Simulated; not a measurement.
# La4RuLiO8, r2SCAN: a self-consistent calculation at fixed positions

Program: an electronic-structure code (development build), plane waves with its own PAW datasets. The cell is a known structure type with other elements put in, at an estimated volume. It was generated, and needn't be a real material.

## Input

Lengths are in Å, energies in eV and positions fractional. Keys for the starting density, mixing and convergence are left out.

```yaml
crystal:
  lattice:
    - [-5.19173215, 0.0, 0.0]
    - [0.0, -5.19103978, 0.0]
    - [0.0, 2.59551989, 6.50184963]
  atoms:
    - { symbol: La, position: [0.0, 0.3622, 0.7244] }
    - { symbol: La, position: [0.0, 0.6378, 0.2756] }
    - { symbol: La, position: [0.5, 0.8622, 0.7244] }
    - { symbol: La, position: [0.5, 0.1378, 0.2756] }
    - { symbol: Ru, position: [0.0, 0.0, 0.0] }
    - { symbol: Li, position: [0.5, 0.5, 0.0] }
    - { symbol: O, position: [0.752, 0.767, 0.0] }
    - { symbol: O, position: [0.248, 0.233, 0.0] }
    - { symbol: O, position: [0.752, 0.233, 0.0] }
    - { symbol: O, position: [0.248, 0.767, 0.0] }
    - { symbol: O, position: [0.0, 0.1808, 0.3616] }
    - { symbol: O, position: [0.0, 0.8192, 0.6384] }
    - { symbol: O, position: [0.5, 0.6808, 0.3616] }
    - { symbol: O, position: [0.5, 0.3192, 0.6384] }
kpoints:
  mp_grid: { grid: [4, 4, 3], shift: [0.5, 0.5, 0.5] }
magnetization:
  spin_polarized: false
scf:
  occupations: { method: fermi_dirac, width: 0.0308 }
  lower_state_search: "off"
hamiltonian:
  pseudopotentials: { kind: paw }
  xc: r2scan
basis:
  ecutwfc: 500
```

## Result

- Free energy: -35721.3169 eV per cell, -2551.5226 eV per atom (its zero depends on the PAW datasets)
- Energy extrapolated to zero smearing: -35721.3094 eV per cell
- Valence electrons: 111
- k-points at the start of the run: 12
- Spin: not polarised

Electrons near each atom are the smooth valence density's integral over a sphere (radii in Å: La 1.40, Ru 1.40, Li 1.40, O 0.95). The spheres may overlap, only waves up to 11 Å⁻¹ are summed, and the values aren't ionic charges.

| Atom | Electrons |
|---|---|
| La 1 | 8.24 |
| La 2 | 8.24 |
| La 3 | 8.29 |
| La 4 | 8.29 |
| Ru 5 | 17.42 |
| Li 6 | 4.24 |
| O 7 | 5.94 |
| O 8 | 5.94 |
| O 9 | 5.94 |
| O 10 | 5.94 |
| O 11 | 5.68 |
| O 12 | 5.68 |
| O 13 | 5.68 |
| O 14 | 5.68 |

Long-wave Fourier components of the smooth valence density, as its integral over the cell times exp(-iG·r), in electrons:

| h k l | d, Å | Re | Im |
|---|---|---|---|
| 0 0 1 | 6.502 | 19.4 | 0.00 |
| 1 0 0 | 5.192 | 10.8 | 0.00 |
| 0 1 0 | 4.821 | 12.7 | 0.00 |
| 0 1 -1 | 4.821 | 12.7 | 0.00 |
| 1 0 1 | 4.057 | 9.90 | 0.00 |
| 1 0 -1 | 4.057 | 9.90 | 0.00 |
| 1 1 0 | 3.533 | 8.03 | 0.00 |
| 1 1 -1 | 3.533 | 8.03 | 0.00 |
| 1 -1 0 | 3.533 | 8.03 | 0.00 |
| 1 -1 1 | 3.533 | 8.03 | 0.00 |
| 0 1 1 | 3.327 | 10.5 | 0.00 |
| 0 1 -2 | 3.327 | 10.5 | 0.00 |
| 0 0 2 | 3.251 | 10.8 | 0.00 |
| 1 1 1 | 2.801 | 6.29 | 0.00 |

This state isn't known to be the ground state.
